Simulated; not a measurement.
# Cr2O2Br2, PBE: a self-consistent calculation at fixed positions

Program: an electronic-structure code (development build), plane waves with its own PAW datasets. The cell matches entry 1534386 of the Crystallography Open Database, at 1.013 times its volume per atom.

## Input

Lengths are in Å, energies in eV and positions fractional. Keys for the starting density, mixing and convergence are left out.

```yaml
crystal:
  lattice:
    - [3.880043, 0.0, 0.0]
    - [0.0, 3.246259, 0.0]
    - [0.0, 0.0, 8.396883]
  atoms:
    - { symbol: Cr, position: [0.25, 0.25, 0.102] }
    - { symbol: Cr, position: [0.75, 0.75, 0.898] }
    - { symbol: O, position: [0.25, 0.75, 0.965] }
    - { symbol: O, position: [0.75, 0.25, 0.035] }
    - { symbol: Br, position: [0.25, 0.75, 0.32] }
    - { symbol: Br, position: [0.75, 0.25, 0.68] }
kpoints:
  mp_grid: { grid: [5, 6, 2], shift: [0.5, 0.5, 0.5] }
magnetization:
  spin_polarized: false
scf:
  occupations: { method: fermi_dirac }
  lower_state_search: "off"
hamiltonian:
  pseudopotentials: { kind: paw }
  xc: pbe
basis:
  ecutwfc: 420
```

## Result

- Free energy: -13457.2970 eV per cell, -2242.8828 eV per atom (its zero depends on the PAW datasets)
- Energy extrapolated to zero smearing: -13457.0674 eV per cell
- Valence electrons: 54
- k-points at the start of the run: 9
- Spin: not polarised

Electrons near each atom are the smooth valence density's integral over a sphere (radii in Å: Cr 1.40, O 0.95, Br 1.40). The spheres may overlap, only waves up to 11 Å⁻¹ are summed, and the values aren't ionic charges.

| Atom | Electrons |
|---|---|
| Cr 1 | 13.83 |
| Cr 2 | 13.83 |
| O 3 | 5.72 |
| O 4 | 5.72 |
| Br 5 | 6.15 |
| Br 6 | 6.15 |

Long-wave Fourier components of the smooth valence density, as its integral over the cell times exp(-iG·r), in electrons:

| h k l | d, Å | Re | Im |
|---|---|---|---|
| 0 0 1 | 8.397 | 26.9 | 0.00 |
| 0 0 2 | 4.198 | 9.87 | 0.00 |
| 1 0 1 | 3.522 | -16.7 | 0.00 |
| 1 0 -1 | 3.522 | 16.7 | 0.00 |
| 0 1 1 | 3.028 | -7.87 | 0.00 |
| 0 1 -1 | 3.028 | 7.87 | 0.00 |
| 1 0 2 | 2.849 | -9.75 | 0.00 |
| 1 0 -2 | 2.849 | 9.75 | 0.00 |
| 0 0 3 | 2.799 | 5.35 | 0.00 |
| 0 1 2 | 2.568 | -22.4 | 0.00 |
| 0 1 -2 | 2.568 | 22.4 | 0.00 |
| 1 1 0 | 2.490 | -4.89 | 0.00 |
| 1 -1 0 | 2.490 | 4.89 | 0.00 |
| 1 1 1 | 2.387 | -6.74 | 0.00 |

This state isn't known to be the ground state.
